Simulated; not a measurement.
# Pb2Bi2Cl2Sn4, a composed functional: a self-consistent calculation at fixed positions

Program: an electronic-structure code (development build), plane waves with its own PAW datasets. The cell is a known structure type with other elements put in, at an estimated volume. It was generated, and needn't be a real material.

## Input

Lengths are in Å, energies in eV and positions fractional. Keys for the starting density, mixing and convergence are left out.

```yaml
crystal:
  lattice:
    - [-6.314904, 0.0, 0.0]
    - [0.0, -6.256547, 0.0]
    - [3.157452, 0.0, 6.971982]
  atoms:
    - { symbol: Pb, position: [0.385, 0.75, 0.77] }
    - { symbol: Pb, position: [0.615, 0.25, 0.23] }
    - { symbol: Bi, position: [0.09, 0.75, 0.18] }
    - { symbol: Bi, position: [0.91, 0.25, 0.82] }
    - { symbol: Cl, position: [0.75, 0.75, 0.5] }
    - { symbol: Cl, position: [0.25, 0.25, 0.5] }
    - { symbol: Sn, position: [0.75, 0.0, 0.0] }
    - { symbol: Sn, position: [0.25, 0.5, 0.0] }
    - { symbol: Sn, position: [0.25, 0.0, 0.0] }
    - { symbol: Sn, position: [0.75, 0.5, 0.0] }
kpoints:
  mp_grid: { grid: [2, 2, 2], shift: [0, 0, 0] }
magnetization:
  spin_polarized: false
scf:
  occupations: { method: fermi_dirac, width: 0.127 }
hamiltonian:
  pseudopotentials: { kind: paw }
  xc:
    exchange: pbe
    correlation: pbe
    exx: { coeff: 0.421, omega: 0.328 }
basis:
  ecutwfc: 420
```

## Result

The hybrid ran on the mesh above. Its free energy and density were then corrected to a 3×3×3 mesh, by adding the change that a PBE run showed between the two meshes.

- Free energy: -74906.9587 eV per cell, -7490.6959 eV per atom (its zero depends on the PAW datasets)
- Valence electrons: 128
- k-points at the start of the run: 6
- Spin: not polarised

Electrons near each atom are the smooth valence density's integral over a sphere (radii in Å: Pb 1.40, Bi 1.40, Cl 1.28, Sn 1.40). The spheres may overlap, only waves up to 11 Å⁻¹ are summed, and the values aren't ionic charges.

| Atom | Electrons |
|---|---|
| Pb 1 | 12.21 |
| Pb 2 | 12.21 |
| Bi 3 | 13.35 |
| Bi 4 | 13.35 |
| Cl 5 | 6.15 |
| Cl 6 | 6.15 |
| Sn 7 | 12.67 |
| Sn 8 | 12.67 |
| Sn 9 | 12.67 |
| Sn 10 | 12.67 |

Long-wave Fourier components of the smooth valence density, as its integral over the cell times exp(-iG·r), in electrons:

| h k l | d, Å | Re | Im |
|---|---|---|---|
| 0 0 1 | 6.972 | 50.7 | 0.00 |
| 1 0 0 | 5.753 | 3.48 | 0.00 |
| 1 0 -1 | 5.753 | 3.48 | 0.00 |
| 0 1 1 | 4.657 | -0.58 | 0.00 |
| 0 1 -1 | 4.657 | 0.58 | 0.00 |
| 1 1 0 | 4.235 | 14.1 | 0.00 |
| 1 1 -1 | 4.235 | -14.1 | 0.00 |
| 1 -1 0 | 4.235 | -14.1 | 0.00 |
| 1 -1 -1 | 4.235 | 14.1 | 0.00 |
| 1 0 1 | 3.743 | 7.77 | 0.00 |
| 1 0 -2 | 3.743 | 7.77 | 0.00 |
| 0 0 2 | 3.486 | 17.1 | 0.00 |
| 1 1 1 | 3.212 | 38.0 | 0.00 |
| 1 1 -2 | 3.212 | -38.0 | 0.00 |

This state isn't known to be the ground state.
